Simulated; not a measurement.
# Sn2S2Ni3, RPBE +U with spin-orbit coupling: a self-consistent calculation at fixed positions

Program: an electronic-structure code (development build), plane waves with its own PAW datasets. The cell is strained, with displaced atoms. It was generated, and needn't be a real material.

## Input

Lengths are in Å, energies in eV and positions fractional. Keys for the starting density, mixing and convergence are left out.

```yaml
crystal:
  lattice:
    - [2.563426, 1.477635, 4.376349]
    - [-2.76088, 1.58178, 4.461641]
    - [-0.008535, -3.011675, 4.401876]
  atoms:
    - { symbol: Sn, position: [0.505744, 0.516044, 0.489264] }
    - { symbol: S, position: [0.214645, 0.230854, 0.194892] }
    - { symbol: S, position: [0.75823, 0.750728, 0.803821] }
    - { symbol: Ni, position: [0.493873, 0.495831, 0.998916], spin: 2, spin_axis: [-0.0016, -0.56467, 0.82532] }
    - { symbol: Ni, position: [0.005351, 0.511526, 0.480107], spin: 2, spin_axis: [-0.0016, -0.56467, 0.82532] }
    - { symbol: Ni, position: [0.509753, 0.992029, 0.492235], spin: 2, spin_axis: [-0.0016, -0.56467, 0.82532] }
    - { symbol: Sn, position: [0.005875, 0.986069, 0.026596] }
kpoints:
  mp_grid: { grid: [4, 4, 4], shift: [0.5, 0.0, 0.0] }
magnetization:
  noncollinear: true
  spin_orbit: true
scf:
  occupations: { method: fermi_dirac }
hamiltonian:
  pseudopotentials: { kind: paw_fr }
  xc: rpbe
  hubbard:
    projectors: all-electron-ortho-atomic
    sites: [{ species: Ni, l: d, u_eff: 4.01 }]
basis:
  ecutwfc: 420
```

## Result

- Free energy: -31412.0906 eV per cell, -4487.4415 eV per atom (its zero depends on the PAW datasets)
- Energy extrapolated to zero smearing: -31412.0572 eV per cell
- Valence electrons: 94
- k-points at the start of the run: 64
- Spin: spinor wavefunctions, with every site's spin moment under 0.01 μB

Electrons near each atom are the smooth valence density's integral over a sphere (radii in Å: Sn 1.40, S 1.32, Ni 1.38). The spheres may overlap, only waves up to 11 Å⁻¹ are summed, and the values aren't ionic charges.

| Atom | Electrons |
|---|---|
| Sn 1 | 12.23 |
| S 2 | 5.63 |
| S 3 | 5.83 |
| Ni 4 | 18.57 |
| Ni 5 | 18.29 |
| Ni 6 | 18.22 |
| Sn 7 | 12.31 |

Eigenvalues of the Hubbard occupation matrices (spin and orbital together):

- Ni 4 3d: 0.75 0.75 0.91 0.91 0.94 0.94 0.95 0.95 0.96 0.96
- Ni 5 3d: 0.76 0.76 0.90 0.90 0.94 0.94 0.95 0.95 0.96 0.96
- Ni 6 3d: 0.75 0.75 0.90 0.90 0.94 0.94 0.96 0.96 0.96 0.96

Long-wave Fourier components of the smooth valence density, as its integral over the cell times exp(-iG·r), in electrons:

| h k l | d, Å | Re | Im |
|---|---|---|---|
| 0 1 0 | 4.447 | -15.2 | 3.54 |
| 1 1 1 | 4.412 | 42.9 | 0.90 |
| 0 0 1 | 4.285 | -12.9 | -4.99 |
| 1 0 0 | 4.241 | -14.4 | -0.07 |
| 0 1 1 | 3.770 | -2.25 | -2.68 |
| 1 0 1 | 3.761 | -2.16 | -4.44 |
| 1 1 0 | 3.754 | -2.70 | 0.95 |
| 1 2 1 | 2.740 | 5.28 | -0.11 |
| 0 1 -1 | 2.676 | 5.06 | -2.00 |
| 1 1 2 | 2.666 | 4.11 | -3.65 |
| 1 -1 0 | 2.660 | 5.74 | 0.80 |
| 2 1 1 | 2.639 | 4.59 | -2.39 |
| 1 0 -1 | 2.587 | 5.16 | 0.71 |
| 0 2 1 | 2.310 | -12.9 | -0.09 |

This state isn't known to be the ground state.
